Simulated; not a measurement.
# Ni2Se2Tl, r2SCAN with spin-orbit coupling: a self-consistent calculation at fixed positions

Program: an electronic-structure code (development build), plane waves with its own PAW datasets. The cell is a known structure type with other elements put in, then strained and with its atoms displaced. It was generated, and needn't be a real material.

## Input

Lengths are in Å, energies in eV and positions fractional. Keys for the starting density, mixing and convergence are left out.

```yaml
crystal:
  lattice:
    - [0.000834, 3.955757, -0.057553]
    - [3.783484, 0.000834, 0.071662]
    - [1.771494, 2.075203, -6.401722]
  atoms:
    - { symbol: Ni, position: [0.741603, 0.26949, 0.49721], spin: 2, spin_axis: [0.25456, 0.29821, -0.91993] }
    - { symbol: Ni, position: [0.249646, 0.774945, 0.504727], spin: 2, spin_axis: [0.25456, 0.29821, -0.91993] }
    - { symbol: Se, position: [0.370814, 0.36352, 0.268962] }
    - { symbol: Se, position: [0.63266, 0.645947, 0.732017] }
    - { symbol: Tl, position: [0.99544, 0.006309, 0.995031] }
kpoints:
  mp_grid: { grid: [5, 5, 3], shift: [0.0, 0.5, 0.5] }
magnetization:
  noncollinear: true
  spin_orbit: true
scf:
  occupations: { method: fermi_dirac }
hamiltonian:
  pseudopotentials: { kind: paw_fr }
  xc: r2scan
basis:
  ecutwfc: 500
```

## Result

- Free energy: -34064.0153 eV per cell, -6812.8031 eV per atom (its zero depends on the PAW datasets)
- Energy extrapolated to zero smearing: -34063.9459 eV per cell
- Valence electrons: 81
- k-points at the start of the run: 75
- Spin: spinor wavefunctions
- Total spin moment of the cell: about (0.6, 0.7, -2.0) μB

Electrons near each atom are the smooth valence density's integral over a sphere (radii in Å: Ni 1.38, Se 1.40, Tl 1.40). The spheres may overlap, only waves up to 11 Å⁻¹ are summed, and the values aren't ionic charges. The spin moments are the program's own, under a smooth weight round each atom that overlaps its neighbours', so an atom can show some of a neighbour's spin and they needn't add up to the total.

| Atom | Electrons | Spin moment (x, y, z), μB |
|---|---|---|
| Ni 1 | 17.62 | 0.21, 0.25, -0.78 |
| Ni 2 | 17.62 | 0.22, 0.25, -0.78 |
| Se 3 | 15.16 | 0.04, 0.04, -0.14 |
| Se 4 | 15.17 | 0.04, 0.04, -0.14 |
| Tl 5 | 11.25 | 0.00, 0.01, -0.02 |

Long-wave Fourier components of the smooth valence density, as the integral over the cell of the density times exp(-iG·r), in electrons:

| h k l | d, Å | Re | Im |
|---|---|---|---|
| 0 0 1 | 6.403 | -25.9 | 0.56 |
| 1 0 1 | 3.810 | -6.11 | 0.76 |
| 1 0 0 | 3.747 | -9.08 | 0.40 |
| 0 1 0 | 3.664 | -6.58 | 0.06 |
| 0 1 1 | 3.590 | -9.82 | 0.66 |
| 0 0 2 | 3.202 | 13.3 | 0.25 |
| 1 0 2 | 2.945 | 22.6 | 0.28 |
| 0 1 -1 | 2.885 | 24.6 | -0.96 |
| 1 0 -1 | 2.859 | 23.6 | -0.15 |
| 0 1 2 | 2.779 | 24.3 | -0.70 |
| 1 1 1 | 2.735 | 0.94 | 2.29 |
| 1 -1 0 | 2.731 | 1.02 | -3.52 |
| 1 -1 1 | 2.557 | 26.9 | 4.53 |
| 1 1 0 | 2.521 | 27.6 | -2.73 |

This state isn't known to be the ground state.
